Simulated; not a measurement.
# Ca2H2Br2, a composed functional: a self-consistent calculation at fixed positions

Program: an electronic-structure code (development build), plane waves with its own PAW datasets. The cell matches entry 9009166 of the Crystallography Open Database, at 1.040 times its volume per atom.

## Input

Lengths are in Å, energies in eV and positions fractional. Keys for the starting density, mixing and convergence are left out.

```yaml
crystal:
  lattice:
    - [3.908871, 0.0, 0.0]
    - [0.0, 3.908871, 0.0]
    - [0.0, 0.0, 8.015314]
  atoms:
    - { symbol: Ca, position: [0.0, 0.5, 0.14] }
    - { symbol: Ca, position: [0.5, 0.0, 0.86] }
    - { symbol: H, position: [0.0, 0.0, 0.0] }
    - { symbol: H, position: [0.5, 0.5, 0.0] }
    - { symbol: Br, position: [0.0, 0.5, 0.67] }
    - { symbol: Br, position: [0.5, 0.0, 0.33] }
kpoints:
  mp_grid: { grid: [3, 3, 2], shift: [0, 0, 0] }
magnetization:
  spin_polarized: false
scf:
  occupations: { method: fermi_dirac }
hamiltonian:
  pseudopotentials: { kind: paw }
  xc:
    exchange: pbe
    correlation: pbe
    exx: { coeff: 0.228, omega: 0.246 }
basis:
  ecutwfc: 420
```

## Result

The hybrid ran on the mesh above. Its free energy and density were then corrected to a 5×5×3 mesh, by adding the change that a PBE run showed between the two meshes.

- Free energy: -9244.8883 eV per cell, -1540.8147 eV per atom (its zero depends on the PAW datasets)
- Valence electrons: 36
- k-points at the start of the run: 6
- Spin: not polarised

Electrons near each atom are the smooth valence density's integral over a sphere (radii in Å: Ca 1.40, H 0.66, Br 1.40). The spheres may overlap, only waves up to 11 Å⁻¹ are summed, and the values aren't ionic charges.

| Atom | Electrons |
|---|---|
| Ca 1 | 8.38 |
| Ca 2 | 8.38 |
| H 3 | 0.70 |
| H 4 | 0.70 |
| Br 5 | 6.10 |
| Br 6 | 6.10 |

Long-wave Fourier components of the smooth valence density, as its integral over the cell times exp(-iG·r), in electrons:

| h k l | d, Å | Re | Im |
|---|---|---|---|
| 0 0 1 | 8.015 | 7.30 | 0.00 |
| 0 0 2 | 4.008 | -5.29 | 0.00 |
| 0 1 1 | 3.513 | 0.00 | 3.07 |
| 0 1 -1 | 3.513 | 0.00 | -3.07 |
| 1 0 1 | 3.513 | 0.00 | -3.07 |
| 1 0 -1 | 3.513 | 0.00 | 3.07 |
| 0 1 2 | 2.798 | 0.00 | 14.6 |
| 0 1 -2 | 2.798 | 0.00 | -14.6 |
| 1 0 2 | 2.798 | 0.00 | -14.6 |
| 1 0 -2 | 2.798 | 0.00 | 14.6 |
| 1 1 0 | 2.764 | -13.6 | 0.00 |
| 1 -1 0 | 2.764 | -13.6 | 0.00 |
| 0 0 3 | 2.672 | -3.05 | 0.00 |
| 1 1 1 | 2.613 | -2.87 | 0.00 |

This state isn't known to be the ground state.
